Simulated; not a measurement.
# La4HgSb2, r2SCAN: a self-consistent calculation at fixed positions

Program: an electronic-structure code (development build), plane waves with its own PAW datasets. The cell is disordered. It was generated, and needn't be a real material.

## Input

Lengths are in Å, energies in eV and positions fractional. Keys for the starting density, mixing and convergence are left out.

```yaml
crystal:
  lattice:
    - [6.77507, 1.009121, -1.620067]
    - [0.159878, 5.558829, -0.33012]
    - [1.135681, -0.340691, 6.932831]
  atoms:
    - { symbol: La, position: [0.244277, 0.714383, 0.328916] }
    - { symbol: La, position: [0.092945, 0.78021, 0.822807] }
    - { symbol: Hg, position: [0.689894, 0.580194, 0.863697] }
    - { symbol: Sb, position: [0.579001, 0.949859, 0.600475] }
    - { symbol: Sb, position: [0.762243, 0.745014, 0.254059] }
    - { symbol: La, position: [0.477295, 0.178279, 0.034042] }
    - { symbol: La, position: [0.917187, 0.276558, 0.503639] }
kpoints:
  mp_grid: { grid: [3, 4, 3], shift: [0.0, 0.0, 0.5] }
magnetization:
  spin_polarized: false
scf:
  occupations: { method: fermi_dirac }
  lower_state_search: "off"
hamiltonian:
  pseudopotentials: { kind: paw }
  xc: r2scan
basis:
  ecutwfc: 500
```

## Result

- Free energy: -51886.4345 eV per cell, -7412.3478 eV per atom (its zero depends on the PAW datasets)
- Energy extrapolated to zero smearing: -51886.2780 eV per cell
- Valence electrons: 94
- k-points at the start of the run: 19
- Spin: not polarised

Electrons near each atom are the smooth valence density's integral over a sphere (radii in Å: La 1.40, Hg 1.40, Sb 1.40). The spheres may overlap, only waves up to 11 Å⁻¹ are summed, and the values aren't ionic charges.

| Atom | Electrons |
|---|---|
| La 1 | 8.21 |
| La 2 | 8.16 |
| Hg 3 | 18.69 |
| Sb 4 | 13.14 |
| Sb 5 | 13.18 |
| La 6 | 8.15 |
| La 7 | 8.16 |

Long-wave Fourier components of the smooth valence density, as its integral over the cell times exp(-iG·r), in electrons:

| h k l | d, Å | Re | Im |
|---|---|---|---|
| 0 0 1 | 6.984 | 0.26 | 6.77 |
| 1 0 0 | 6.905 | -10.8 | 26.0 |
| 0 1 0 | 5.454 | -1.75 | 25.2 |
| 1 0 -1 | 5.067 | -0.03 | 7.33 |
| 1 0 1 | 4.767 | -11.9 | -2.83 |
| 1 1 0 | 4.706 | -15.5 | -7.67 |
| 0 1 -1 | 4.498 | -15.5 | 4.36 |
| 1 1 -1 | 4.137 | -8.07 | -2.58 |
| 0 1 1 | 4.123 | -10.3 | 0.15 |
| 1 -1 0 | 3.952 | 1.52 | -8.27 |
| 1 1 1 | 3.704 | 10.8 | 1.72 |
| 0 0 2 | 3.492 | -5.04 | 10.4 |
| 1 -1 1 | 3.484 | 20.7 | -25.3 |
| 2 0 0 | 3.453 | -10.3 | -15.6 |

This state isn't known to be the ground state.
